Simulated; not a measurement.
# CrS2Li, r2SCAN with spin-orbit coupling: a self-consistent calculation at fixed positions

Program: an electronic-structure code (development build), plane waves with its own PAW datasets. The cell is strained, with displaced atoms. It was generated, and needn't be a real material.

## Input

Lengths are in Å, energies in eV and positions fractional. Keys for the starting density, mixing and convergence are left out.

```yaml
crystal:
  lattice:
    - [1.773419, 2.947468, 0.012551]
    - [-1.822011, 2.975523, 0.082961]
    - [-0.122647, 0.096056, 6.212607]
  atoms:
    - { symbol: Cr, position: [0.978442, 0.037102, 0.965432] }
    - { symbol: S, position: [0.408805, 0.30873, 0.22363] }
    - { symbol: S, position: [0.696185, 0.65116, 0.765599] }
    - { symbol: Li, position: [0.996737, 0.988803, 0.495937] }
kpoints:
  mp_grid: { grid: [6, 6, 3], shift: [0.0, 0.0, 0.0] }
magnetization:
  noncollinear: true
  spin_orbit: true
scf:
  occupations: { method: gaussian, width: 0.0655 }
hamiltonian:
  pseudopotentials: { kind: paw_fr }
  xc: r2scan
basis:
  ecutwfc: 500
```

## Result

- Free energy: -5400.4392 eV per cell, -1350.1098 eV per atom (its zero depends on the PAW datasets)
- Energy extrapolated to zero smearing: -5400.4307 eV per cell
- Valence electrons: 29
- k-points at the start of the run: 56
- Spin: spinor wavefunctions, with every site's spin moment under 0.01 μB

Electrons near each atom are the smooth valence density's integral over a sphere (radii in Å: Cr 1.40, S 1.32, Li 1.40). The spheres may overlap, only waves up to 11 Å⁻¹ are summed, and the values aren't ionic charges.

| Atom | Electrons |
|---|---|
| Cr 1 | 13.34 |
| S 2 | 5.31 |
| S 3 | 5.50 |
| Li 4 | 2.71 |

Long-wave Fourier components of the smooth valence density, as the integral over the cell of the density times exp(-iG·r), in electrons:

| h k l | d, Å | Re | Im |
|---|---|---|---|
| 0 0 1 | 6.207 | 11.0 | 2.64 |
| 0 0 2 | 3.103 | 5.06 | 3.76 |
| 0 1 0 | 3.092 | 8.50 | -2.42 |
| 1 0 0 | 3.051 | 7.99 | 2.49 |
| 1 1 0 | 2.960 | 9.02 | -0.32 |
| 0 1 1 | 2.825 | 2.82 | -1.06 |
| 1 0 -1 | 2.757 | 9.95 | -1.83 |
| 1 0 1 | 2.720 | 2.85 | 4.10 |
| 0 1 -1 | 2.715 | 9.50 | -3.57 |
| 1 1 1 | 2.705 | 10.5 | 0.22 |
| 1 1 -1 | 2.640 | 2.59 | -1.85 |
| 0 1 2 | 2.247 | 9.43 | 1.75 |
| 1 0 -2 | 2.195 | 10.2 | -2.91 |
| 1 1 2 | 2.176 | 9.70 | 2.44 |

A later search on this cell and these settings reached a lower state, so the state above isn't the ground state.
